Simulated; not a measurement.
# Ag4O4Pb2Br4Be2, PBE: a self-consistent calculation at fixed positions

Program: an electronic-structure code (development build), plane waves with its own PAW datasets. The cell is a stack of two films. It was generated, and needn't be a real material.

## Input

Lengths are in Å, energies in eV and positions fractional. Keys for the starting density, mixing and convergence are left out.

```yaml
crystal:
  lattice:
    - [5.783124, -0.010684, 0.072607]
    - [2.749607, 5.558957, -0.03494]
    - [0.136783, -0.135939, 11.275302]
  atoms:
    - { symbol: Ag, position: [0.294013, 0.646446, 0.334106] }
    - { symbol: Ag, position: [0.289732, 0.154775, 0.329479] }
    - { symbol: O, position: [0.998642, 0.875274, 0.448952] }
    - { symbol: O, position: [0.435411, 0.005279, 0.157154] }
    - { symbol: O, position: [0.576491, 0.434939, 0.213385] }
    - { symbol: O, position: [0.854048, 0.898439, 0.029929] }
    - { symbol: Pb, position: [0.49063, 0.267279, 0.033182] }
    - { symbol: Pb, position: [0.809656, 0.615995, 0.149075] }
    - { symbol: Ag, position: [0.788687, 0.141152, 0.327073] }
    - { symbol: Ag, position: [0.150737, 0.940869, 0.089084] }
    - { symbol: Br, position: [0.243466, 0.514142, 0.796273] }
    - { symbol: Br, position: [0.994662, 0.15331, 0.699303] }
    - { symbol: Br, position: [0.521179, 0.950258, 0.915356] }
    - { symbol: Br, position: [0.691818, 0.742888, 0.575814] }
    - { symbol: Be, position: [0.173461, 0.226509, 0.854984] }
    - { symbol: Be, position: [0.066468, 0.440325, 0.636601] }
kpoints:
  mp_grid: { grid: [4, 3, 2], shift: [0.5, 0.5, 0.5] }
magnetization:
  spin_polarized: false
scf:
  occupations: { method: fermi_dirac }
  lower_state_search: "off"
hamiltonian:
  pseudopotentials: { kind: paw }
  xc: pbe
basis:
  ecutwfc: 420
```

## Result

- Free energy: -67754.7247 eV per cell, -4234.6703 eV per atom (its zero depends on the PAW datasets)
- Energy extrapolated to zero smearing: -67754.6844 eV per cell
- Valence electrons: 160
- k-points at the start of the run: 12
- Spin: not polarised

Electrons near each atom are the smooth valence density's integral over a sphere (radii in Å: Ag 1.40, O 0.95, Pb 1.40, Br 1.40, Be 1.31). The spheres may overlap, only waves up to 11 Å⁻¹ are summed, and the values aren't ionic charges.

| Atom | Electrons |
|---|---|
| Ag 1 | 18.11 |
| Ag 2 | 17.95 |
| O 3 | 5.44 |
| O 4 | 5.64 |
| O 5 | 5.63 |
| O 6 | 5.65 |
| Pb 7 | 12.22 |
| Pb 8 | 11.92 |
| Ag 9 | 18.05 |
| Ag 10 | 18.30 |
| Br 11 | 6.18 |
| Br 12 | 6.14 |
| Br 13 | 6.47 |
| Br 14 | 6.02 |
| Be 15 | 2.13 |
| Be 16 | 1.79 |

Long-wave Fourier components of the smooth valence density, as its integral over the cell times exp(-iG·r), in electrons:

| h k l | d, Å | Re | Im |
|---|---|---|---|
| 0 0 1 | 11.270 | 14.0 | -63.4 |
| 0 0 2 | 5.635 | -13.6 | 5.60 |
| 0 1 0 | 5.563 | 26.4 | -4.59 |
| 1 0 0 | 5.186 | -2.99 | -15.5 |
| 1 1 0 | 5.073 | 14.9 | 8.86 |
| 0 1 -1 | 5.037 | 12.0 | 13.1 |
| 0 1 1 | 4.940 | 4.01 | -10.8 |
| 1 0 1 | 4.771 | -15.7 | 7.15 |
| 1 0 -1 | 4.654 | -0.16 | -6.80 |
| 1 1 1 | 4.644 | -5.37 | -16.8 |
| 1 1 -1 | 4.609 | -7.73 | 17.7 |
| 0 1 -2 | 4.008 | -0.90 | 12.4 |
| 0 1 2 | 3.911 | 29.1 | 13.3 |
| 1 0 2 | 3.880 | 18.5 | -0.87 |

This state isn't known to be the ground state.
